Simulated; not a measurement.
# Li2F2, a composed functional: a self-consistent calculation at fixed positions

Program: an electronic-structure code (development build), plane waves with its own PAW datasets. The cell is strained, with displaced atoms. It was generated, and needn't be a real material.

## Input

Lengths are in Å, energies in eV and positions fractional. Keys for the starting density, mixing and convergence are left out.

```yaml
crystal:
  lattice:
    - [-2.035663, -0.011765, 2.005624]
    - [2.124913, -0.002704, 2.094874]
    - [0.009061, 4.071449, -0.01447]
  atoms:
    - { symbol: Li, position: [0.982969, 0.105237, 0.045182] }
    - { symbol: Li, position: [0.424575, 0.511833, 0.476584] }
    - { symbol: F, position: [0.046467, 0.001624, 0.514454] }
    - { symbol: F, position: [0.512175, 0.393966, 0.041276] }
kpoints:
  mp_grid: { grid: [6, 6, 5], shift: [0.5, 0.0, 0.5] }
magnetization:
  spin_polarized: false
scf:
  occupations: { method: gaussian, width: 0.0558 }
  lower_state_search: "off"
hamiltonian:
  pseudopotentials: { kind: paw }
  xc:
    exchange: { pbe: { weight: 1.0, kappa: 1.277, mu: 0.1077 } }
    correlation: { pbe: { weight: 1.0, beta: 0.0333 } }
basis:
  ecutwfc: 420
```

## Result

- Free energy: -2012.8328 eV per cell, -503.2082 eV per atom (its zero depends on the PAW datasets)
- Energy extrapolated to zero smearing: -2012.8328 eV per cell
- Valence electrons: 20
- k-points at the start of the run: 90
- Spin: not polarised

Electrons near each atom are the smooth valence density's integral over a sphere (radii in Å: Li 1.40, F 0.96). The spheres may overlap, only waves up to 11 Å⁻¹ are summed, and the values aren't ionic charges.

| Atom | Electrons |
|---|---|
| Li 1 | 5.07 |
| Li 2 | 3.98 |
| F 3 | 6.74 |
| F 4 | 6.79 |

Long-wave Fourier components of the smooth valence density, as its integral over the cell times exp(-iG·r), in electrons:

| h k l | d, Å | Re | Im |
|---|---|---|---|
| 0 0 1 | 4.071 | -0.24 | -1.98 |
| 0 1 0 | 2.984 | 0.81 | -4.53 |
| 1 0 0 | 2.857 | -0.04 | -1.80 |
| 0 1 -1 | 2.409 | -4.46 | -5.24 |
| 0 1 1 | 2.404 | -6.54 | -2.68 |
| 1 0 -1 | 2.348 | -6.13 | 1.26 |
| 1 0 1 | 2.330 | -5.78 | 3.98 |
| 1 -1 0 | 2.079 | 9.49 | -2.12 |
| 1 1 0 | 2.049 | 10.0 | 0.86 |
| 0 0 2 | 2.036 | 10.3 | -3.14 |
| 1 -1 -1 | 1.855 | -0.95 | -0.30 |
| 1 -1 1 | 1.848 | -1.26 | -2.02 |
| 1 1 -1 | 1.835 | -1.14 | 2.74 |
| 1 1 1 | 1.825 | -0.17 | 0.70 |

This state isn't known to be the ground state.
